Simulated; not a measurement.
# Al2As2FeBr2, r2SCAN: a self-consistent calculation at fixed positions

Program: an electronic-structure code (development build), plane waves with its own PAW datasets. The cell is a stack of two films. It was generated, and needn't be a real material.

## Input

Lengths are in Å, energies in eV and positions fractional. Keys for the starting density, mixing and convergence are left out.

```yaml
crystal:
  lattice:
    - [3.74262, -0.030918, -0.033832]
    - [1.898086, -3.302029, 0.002791]
    - [-0.11768, -0.079152, 13.358094]
  atoms:
    - { symbol: Al, position: [0.894579, 0.599317, 0.096908] }
    - { symbol: Al, position: [0.191185, 0.976807, 0.377538] }
    - { symbol: As, position: [0.258279, 0.919707, 0.166429] }
    - { symbol: As, position: [0.595107, 0.311128, 0.414158] }
    - { symbol: Fe, position: [0.201857, 0.852618, 0.610058] }
    - { symbol: Br, position: [0.528223, 0.070221, 0.668454] }
    - { symbol: Br, position: [0.892065, 0.444785, 0.907311] }
kpoints:
  mp_grid: { grid: [6, 6, 2], shift: [0.5, 0.0, 0.0] }
magnetization:
  spin_polarized: true
  magnetic_field: -9.55
scf:
  occupations: { method: gaussian, width: 0.0464 }
hamiltonian:
  pseudopotentials: { kind: paw }
  xc: r2scan
basis:
  ecutwfc: 500
```

## Result

- Free energy: -20880.7184 eV per cell, -2982.9598 eV per atom (its zero depends on the PAW datasets)
- Energy extrapolated to zero smearing: -20880.7171 eV per cell
- Valence electrons: 66
- k-points at the start of the run: 36
- Spin: collinear
- Total spin moment of the cell: about -3.6 μB

Electrons near each atom are the smooth valence density's integral over a sphere (radii in Å: Al 1.40, As 1.40, Fe 1.40, Br 1.40). The spheres may overlap, only waves up to 11 Å⁻¹ are summed, and the values aren't ionic charges. The spin moments are the program's own, from other spheres that don't overlap.

| Atom | Electrons | Spin moment, μB |
|---|---|---|
| Al 1 | 2.23 | 0.00 |
| Al 2 | 2.73 | 0.00 |
| As 3 | 14.37 | 0.00 |
| As 4 | 14.63 | -0.03 |
| Fe 5 | 15.79 | -2.82 |
| Br 6 | 6.72 | -0.09 |
| Br 7 | 6.01 | 0.04 |

Long-wave Fourier components of the smooth valence density, as its integral over the cell times exp(-iG·r), in electrons:

| h k l | d, Å | Re | Im |
|---|---|---|---|
| 0 0 1 | 13.356 | -14.6 | -4.20 |
| 0 0 2 | 6.678 | 2.53 | -13.5 |
| 0 0 3 | 4.452 | -1.09 | 1.68 |
| 0 0 4 | 3.339 | -28.0 | 19.2 |
| 0 1 0 | 3.286 | 12.6 | 2.62 |
| 1 1 0 | 3.275 | 20.1 | -9.31 |
| 1 0 0 | 3.229 | -5.87 | -13.5 |
| 0 1 1 | 3.200 | -6.82 | 3.08 |
| 1 1 -1 | 3.188 | -11.4 | -5.00 |
| 0 1 -1 | 3.182 | 2.51 | 4.44 |
| 1 1 1 | 3.174 | -17.6 | -13.9 |
| 1 0 -1 | 3.154 | 8.83 | -5.16 |
| 1 0 1 | 3.123 | 7.65 | 5.60 |
| 0 1 2 | 2.963 | 14.1 | -26.4 |

This state isn't known to be the ground state.
